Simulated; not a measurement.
# Sn2Cd2S8Li4, a composed functional: a self-consistent calculation at fixed positions

Program: an electronic-structure code (development build), plane waves with its own PAW datasets. The cell is a crystal's, with a point defect. It was generated, and needn't be a real material.

## Input

Lengths are in Å, energies in eV and positions fractional. Keys for the starting density, mixing and convergence are left out.

```yaml
crystal:
  lattice:
    - [7.639626, 0.049851, 0.029331]
    - [0.043665, 6.681417, -0.099731]
    - [0.023922, -0.092865, 6.356864]
  atoms:
    - { symbol: Sn, position: [0.498275, 0.189173, 0.794252] }
    - { symbol: Cd, position: [0.995189, 0.842503, 0.303284] }
    - { symbol: Cd, position: [0.511745, 0.810615, 0.306892] }
    - { symbol: Sn, position: [0.029603, 0.133122, 0.840325] }
    - { symbol: S, position: [0.517014, 0.148697, 0.20469] }
    - { symbol: S, position: [0.986917, 0.775498, 0.69932] }
    - { symbol: S, position: [0.528026, 0.848775, 0.696322] }
    - { symbol: S, position: [0.999657, 0.140497, 0.22075] }
    - { symbol: S, position: [0.267864, 0.365012, 0.67168] }
    - { symbol: S, position: [0.233837, 0.673837, 0.153198] }
    - { symbol: S, position: [0.721971, 0.282293, 0.697941] }
    - { symbol: S, position: [0.775006, 0.627784, 0.2073] }
    - { symbol: Li, position: [0.269451, 0.345982, 0.351638] }
    - { symbol: Li, position: [0.27842, 0.686153, 0.764656] }
    - { symbol: Li, position: [0.749317, 0.335325, 0.316088] }
    - { symbol: Li, position: [0.76188, 0.690657, 0.848673] }
kpoints:
  mp_grid: { grid: [3, 3, 3], shift: [0.0, 0.5, 0.5] }
magnetization:
  spin_polarized: false
scf:
  occupations: { method: methfessel_paxton, width: 0.0249 }
  lower_state_search: "off"
hamiltonian:
  pseudopotentials: { kind: paw }
  xc: { exchange: { rpbe: 0.89, rpw86: 0.11 }, correlation: lda }
basis:
  ecutwfc: 420
```

## Result

- Free energy: -37057.1413 eV per cell, -2316.0713 eV per atom (its zero depends on the PAW datasets)
- Energy extrapolated to zero smearing: -37057.1412 eV per cell
- Valence electrons: 128
- k-points at the start of the run: 14
- Spin: not polarised

Electrons near each atom are the smooth valence density's integral over a sphere (radii in Å: Sn 1.40, Cd 1.40, S 1.32, Li 1.40). The spheres may overlap, only waves up to 11 Å⁻¹ are summed, and the values aren't ionic charges.

| Atom | Electrons |
|---|---|
| Sn 1 | 13.00 |
| Cd 2 | 19.38 |
| Cd 3 | 18.94 |
| Sn 4 | 12.14 |
| S 5 | 5.45 |
| S 6 | 5.42 |
| S 7 | 5.56 |
| S 8 | 5.73 |
| S 9 | 5.57 |
| S 10 | 5.47 |
| S 11 | 5.95 |
| S 12 | 5.60 |
| Li 13 | 3.14 |
| Li 14 | 3.22 |
| Li 15 | 3.31 |
| Li 16 | 3.29 |

Long-wave Fourier components of the smooth valence density, as the integral over the cell of the density times exp(-iG·r), in electrons:

| h k l | d, Å | Re | Im |
|---|---|---|---|
| 1 0 0 | 7.639 | -0.93 | 1.47 |
| 0 1 0 | 6.679 | 24.3 | 13.0 |
| 0 0 1 | 6.355 | -3.86 | -12.4 |
| 1 1 0 | 5.061 | 2.53 | 5.19 |
| 1 -1 0 | 4.995 | 6.34 | -2.42 |
| 1 0 1 | 4.904 | 7.74 | -5.08 |
| 1 0 -1 | 4.866 | 0.11 | 2.81 |
| 0 1 -1 | 4.673 | -35.3 | -6.91 |
| 0 1 1 | 4.537 | 35.3 | -16.4 |
| 1 1 -1 | 3.993 | 8.18 | -1.17 |
| 1 -1 1 | 3.980 | 3.65 | -3.15 |
| 1 1 1 | 3.926 | -3.38 | -4.40 |
| 1 -1 -1 | 3.876 | -2.42 | -0.22 |
| 2 0 0 | 3.820 | 40.8 | -4.58 |

This state isn't known to be the ground state.
